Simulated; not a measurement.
# Ga4CaCuO8, a composed functional: a self-consistent calculation at fixed positions

Program: an electronic-structure code (development build), plane waves with its own PAW datasets. The cell is a known structure type with other elements put in, then strained and with its atoms displaced. It was generated, and needn't be a real material.

## Input

Lengths are in Å, energies in eV and positions fractional. Keys for the starting density, mixing and convergence are left out.

```yaml
crystal:
  lattice:
    - [-0.072512, -0.010047, 5.013267]
    - [3.833398, -4.358601, 2.457615]
    - [4.000602, 4.443473, -2.573577]
  atoms:
    - { symbol: Ga, position: [0.629154, 0.130952, 0.435689] }
    - { symbol: Ga, position: [0.317109, 0.869166, 0.560435] }
    - { symbol: Ga, position: [0.647175, 0.523691, 0.897624] }
    - { symbol: Ga, position: [0.291766, 0.451013, 0.124211] }
    - { symbol: Ca, position: [0.937733, 0.473171, 0.478572] }
    - { symbol: Cu, position: [0.984639, 0.977577, 0.987445] }
    - { symbol: O, position: [0.257477, 0.115568, 0.465331] }
    - { symbol: O, position: [0.927754, 0.853574, 0.554221] }
    - { symbol: O, position: [0.288883, 0.526929, 0.869793] }
    - { symbol: O, position: [0.912301, 0.478733, 0.153693] }
    - { symbol: O, position: [0.403171, 0.676952, 0.321494] }
    - { symbol: O, position: [0.794558, 0.309103, 0.679353] }
    - { symbol: O, position: [0.582598, 0.16837, 0.188792] }
    - { symbol: O, position: [0.573455, 0.806922, 0.772859] }
kpoints:
  mp_grid: { grid: [4, 3, 3], shift: [0.0, 0.5, 0.0] }
magnetization:
  spin_polarized: false
scf:
  occupations: { method: fermi_dirac, width: 0.0453 }
  lower_state_search: "off"
hamiltonian:
  pseudopotentials: { kind: paw }
  xc:
    exchange: { pbe: { weight: 1.0, kappa: 1.03, mu: 0.1695 } }
    correlation: pbe
basis:
  ecutwfc: 420
```

## Result

- Free energy: -27963.7638 eV per cell, -1997.4117 eV per atom (its zero depends on the PAW datasets)
- Energy extrapolated to zero smearing: -27963.7181 eV per cell
- Valence electrons: 129
- k-points at the start of the run: 19
- Spin: not polarised

Electrons near each atom are the smooth valence density's integral over a sphere (radii in Å: Ga 1.40, Ca 1.40, Cu 1.40, O 0.95). The spheres may overlap, only waves up to 11 Å⁻¹ are summed, and the values aren't ionic charges.

| Atom | Electrons |
|---|---|
| Ga 1 | 14.07 |
| Ga 2 | 15.23 |
| Ga 3 | 13.97 |
| Ga 4 | 13.55 |
| Ca 5 | 8.83 |
| Cu 6 | 17.69 |
| O 7 | 5.79 |
| O 8 | 5.63 |
| O 9 | 5.80 |
| O 10 | 5.85 |
| O 11 | 5.79 |
| O 12 | 5.75 |
| O 13 | 5.87 |
| O 14 | 5.98 |

Long-wave Fourier components of the smooth valence density, as its integral over the cell times exp(-iG·r), in electrons:

| h k l | d, Å | Re | Im |
|---|---|---|---|
| 0 0 1 | 5.910 | -0.46 | -0.63 |
| 0 1 0 | 5.785 | -0.80 | 0.45 |
| 0 1 -1 | 4.395 | -2.56 | -2.31 |
| 1 1 -1 | 4.361 | -1.39 | 2.87 |
| 1 0 0 | 4.347 | -2.08 | 2.37 |
| 1 0 -1 | 4.278 | 17.9 | 0.14 |
| 1 1 0 | 4.166 | 19.2 | 0.81 |
| 0 1 1 | 3.915 | -28.0 | 4.41 |
| 1 1 -2 | 3.089 | 5.14 | -3.57 |
| 1 -1 0 | 3.043 | -2.94 | -0.28 |
| 1 0 1 | 3.037 | 1.76 | 3.12 |
| 1 2 -1 | 3.011 | -3.87 | 8.78 |
| 1 0 -2 | 2.967 | 31.0 | 6.97 |
| 0 0 2 | 2.955 | 27.2 | 1.24 |

This state isn't known to be the ground state.
